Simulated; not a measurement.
# I2NC5H3, PBE: a self-consistent calculation at fixed positions

Program: an electronic-structure code (development build), plane waves with its own PAW datasets. The cell is strained, with displaced atoms. It was generated, and needn't be a real material.

## Input

Lengths are in Å, energies in eV and positions fractional. Keys for the starting density, mixing and convergence are left out.

```yaml
crystal:
  lattice:
    - [-3.487687, -0.002125, 3.172993]
    - [3.419247, -0.032302, 3.097838]
    - [-0.071943, 8.475514, 3.088156]
  atoms:
    - { symbol: I, position: [0.999508, 0.019245, 0.659582] }
    - { symbol: I, position: [0.678493, 0.692438, 0.347507] }
    - { symbol: "N", position: [0.803767, 0.786139, 0.995044] }
    - { symbol: C, position: [0.749072, 0.743197, 0.857141] }
    - { symbol: C, position: [0.602764, 0.596761, 0.132824] }
    - { symbol: C, position: [0.51052, 0.528828, 0.86227] }
    - { symbol: C, position: [0.39394, 0.365864, 0.140976] }
    - { symbol: H, position: [0.50472, 0.524475, 0.740716] }
    - { symbol: H, position: [0.239323, 0.244063, 0.262193] }
    - { symbol: C, position: [0.339447, 0.349256, 0.001683] }
    - { symbol: H, position: [0.167899, 0.172624, 0.00783] }
kpoints:
  mp_grid: { grid: [4, 4, 2], shift: [0.5, 0.5, 0.5] }
magnetization:
  spin_polarized: false
scf:
  occupations: { method: fermi_dirac }
  lower_state_search: "off"
hamiltonian:
  pseudopotentials: { kind: paw }
  xc: pbe
basis:
  ecutwfc: 420
```

## Result

- Free energy: -16709.7717 eV per cell, -1519.0702 eV per atom (its zero depends on the PAW datasets)
- Energy extrapolated to zero smearing: -16709.7717 eV per cell
- Valence electrons: 62
- k-points at the start of the run: 16
- Spin: not polarised

Electrons near each atom are the smooth valence density's integral over a sphere (radii in Å: I 1.40, N 1.02, C 1.06, H 0.66). The spheres may overlap, only waves up to 11 Å⁻¹ are summed, and the values aren't ionic charges.

| Atom | Electrons |
|---|---|
| I 1 | 15.25 |
| I 2 | 15.10 |
| N 3 | 5.28 |
| C 4 | 4.62 |
| C 5 | 4.45 |
| C 6 | 4.71 |
| C 7 | 4.78 |
| H 8 | 0.85 |
| H 9 | 0.79 |
| C 10 | 4.82 |
| H 11 | 0.88 |

Long-wave Fourier components of the smooth valence density, as its integral over the cell times exp(-iG·r), in electrons:

| h k l | d, Å | Re | Im |
|---|---|---|---|
| 0 0 1 | 8.492 | 1.35 | 0.54 |
| 1 0 0 | 4.526 | -1.18 | 14.9 |
| 1 0 1 | 4.521 | -2.77 | 12.1 |
| 0 1 0 | 4.449 | -0.58 | 13.8 |
| 0 1 1 | 4.417 | -2.77 | 11.5 |
| 0 0 2 | 4.246 | -5.41 | 0.57 |
| 1 0 -1 | 3.617 | -13.0 | -18.0 |
| 1 0 2 | 3.609 | -14.1 | -16.4 |
| 0 1 -1 | 3.591 | -14.7 | -16.2 |
| 0 1 2 | 3.542 | -17.2 | -14.9 |
| 1 -1 0 | 3.453 | 40.9 | 1.87 |
| 1 -1 1 | 3.209 | 0.19 | -1.25 |
| 1 -1 -1 | 3.188 | 2.08 | -2.03 |
| 1 1 1 | 3.135 | -9.25 | 23.3 |

This state isn't known to be the ground state.
